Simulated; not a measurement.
# YB6, PBE with spin-orbit coupling: a self-consistent calculation at fixed positions

Program: an electronic-structure code (development build), plane waves with its own PAW datasets. The cell is a known structure type with other elements put in, at an estimated volume, with no exact symmetry. It was generated, and needn't be a real material.

## Input

Lengths are in Å, energies in eV and positions fractional. Keys for the starting density, mixing and convergence are left out.

```yaml
crystal:
  lattice:
    - [4.00373351, 0.04615153, 0.02517849]
    - [0.04615153, 4.04574272, 0.01929203]
    - [0.02517849, 0.01929203, 4.00887714]
  atoms:
    - { symbol: "Y", position: [0.006284, 0.001405, 0.99901] }
    - { symbol: B, position: [0.204887, 0.496156, 0.501995] }
    - { symbol: B, position: [0.49158, 0.213278, 0.497388] }
    - { symbol: B, position: [0.789958, 0.499095, 0.511788] }
    - { symbol: B, position: [0.50586, 0.797031, 0.496565] }
    - { symbol: B, position: [0.501493, 0.502747, 0.203244] }
    - { symbol: B, position: [0.497006, 0.492299, 0.788645] }
kpoints:
  mp_grid: { grid: [5, 5, 5], shift: [0.5, 0.0, 0.5] }
magnetization:
  noncollinear: true
  spin_orbit: true
scf:
  occupations: { method: fermi_dirac, width: 0.1054 }
hamiltonian:
  pseudopotentials: { kind: paw_fr }
  xc: pbe
basis:
  ecutwfc: 420
```

## Result

- Free energy: -4787.0953 eV per cell, -683.8708 eV per atom (its zero depends on the PAW datasets)
- Energy extrapolated to zero smearing: -4787.0782 eV per cell
- Valence electrons: 29
- k-points at the start of the run: 63
- Spin: spinor wavefunctions, with every site's spin moment under 0.01 μB

Electrons near each atom are the smooth valence density's integral over a sphere (radii in Å: Y 1.40, B 1.15). The spheres may overlap, only waves up to 11 Å⁻¹ are summed, and the values aren't ionic charges.

| Atom | Electrons |
|---|---|
| Y 1 | 8.78 |
| B 2 | 3.93 |
| B 3 | 3.98 |
| B 4 | 3.95 |
| B 5 | 3.81 |
| B 6 | 3.86 |
| B 7 | 4.00 |

Long-wave Fourier components of the smooth valence density, as its integral over the cell times exp(-iG·r), in electrons:

| h k l | d, Å | Re | Im |
|---|---|---|---|
| 0 1 0 | 4.045 | -0.13 | -0.23 |
| 0 0 1 | 4.008 | -0.09 | 0.18 |
| 1 0 0 | 4.003 | -0.10 | -0.31 |
| 1 1 0 | 2.878 | 6.10 | -0.18 |
| 0 1 1 | 2.861 | 6.29 | -0.11 |
| 1 0 1 | 2.850 | 6.09 | -0.10 |
| 0 1 -1 | 2.834 | 6.01 | 0.16 |
| 1 0 -1 | 2.815 | 6.06 | -0.27 |
| 1 -1 0 | 2.813 | 6.18 | -0.22 |
| 1 1 1 | 2.355 | 5.36 | -0.15 |
| 1 1 -1 | 2.321 | 5.24 | -0.22 |
| 1 -1 1 | 2.305 | 5.03 | -0.05 |
| 1 -1 -1 | 2.300 | 4.80 | -0.12 |
| 0 2 0 | 2.022 | 4.28 | 0.11 |

This state isn't known to be the ground state.
